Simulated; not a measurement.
# BiBa2Sb2, PBE: a self-consistent calculation at fixed positions

Program: an electronic-structure code (development build), plane waves with its own PAW datasets. The cell matches entry 4311687 of the Crystallography Open Database, at 0.987 times its volume per atom.

## Input

Lengths are in Å, energies in eV and positions fractional. Keys for the starting density, mixing and convergence are left out.

```yaml
crystal:
  lattice:
    - [-2.391199, 3.827731, 4.929178]
    - [4.782398, 0.0, 0.0]
    - [2.391199, 3.827731, -4.929178]
  atoms:
    - { symbol: Bi, position: [0.0, 0.0, 0.0] }
    - { symbol: Ba, position: [0.72021, 0.22021, 0.27979] }
    - { symbol: Ba, position: [0.27979, 0.77979, 0.72021] }
    - { symbol: Sb, position: [0.7016, 0.5, 0.7016] }
    - { symbol: Sb, position: [0.2984, 0.5, 0.2984] }
kpoints:
  mp_grid: { grid: [3, 4, 3], shift: [0.0, 0.5, 0.0] }
magnetization:
  spin_polarized: false
scf:
  occupations: { method: fermi_dirac }
  lower_state_search: "off"
hamiltonian:
  pseudopotentials: { kind: paw }
  xc: pbe
basis:
  ecutwfc: 420
```

## Result

- Free energy: -37268.9391 eV per cell, -7453.7878 eV per atom (its zero depends on the PAW datasets)
- Energy extrapolated to zero smearing: -37268.9048 eV per cell
- Valence electrons: 65
- k-points at the start of the run: 12
- Spin: not polarised

Electrons near each atom are the smooth valence density's integral over a sphere (radii in Å: Bi 1.40, Ba 1.40, Sb 1.40). The spheres may overlap, only waves up to 11 Å⁻¹ are summed, and the values aren't ionic charges.

| Atom | Electrons |
|---|---|
| Bi 1 | 12.80 |
| Ba 2 | 7.38 |
| Ba 3 | 7.38 |
| Sb 4 | 13.12 |
| Sb 5 | 13.12 |

Long-wave Fourier components of the smooth valence density, as its integral over the cell times exp(-iG·r), in electrons:

| h k l | d, Å | Re | Im |
|---|---|---|---|
| 0 0 1 | 6.046 | 2.08 | 0.00 |
| 1 0 0 | 6.046 | 2.08 | 0.00 |
| 1 0 -1 | 4.929 | 23.8 | 0.00 |
| 0 1 0 | 4.303 | -9.93 | 0.00 |
| 1 -1 -1 | 4.303 | -9.93 | 0.00 |
| 0 1 1 | 4.056 | 6.43 | 0.00 |
| 1 -1 0 | 4.056 | 6.43 | 0.00 |
| 1 0 1 | 3.828 | 2.25 | 0.00 |
| 0 1 -1 | 3.132 | 20.5 | 0.00 |
| 1 1 0 | 3.132 | 20.5 | 0.00 |
| 1 -1 -2 | 3.132 | 20.5 | 0.00 |
| 2 -1 -1 | 3.132 | 20.5 | 0.00 |
| 0 0 2 | 3.023 | -13.2 | 0.00 |
| 2 0 0 | 3.023 | -13.2 | 0.00 |

This state isn't known to be the ground state.
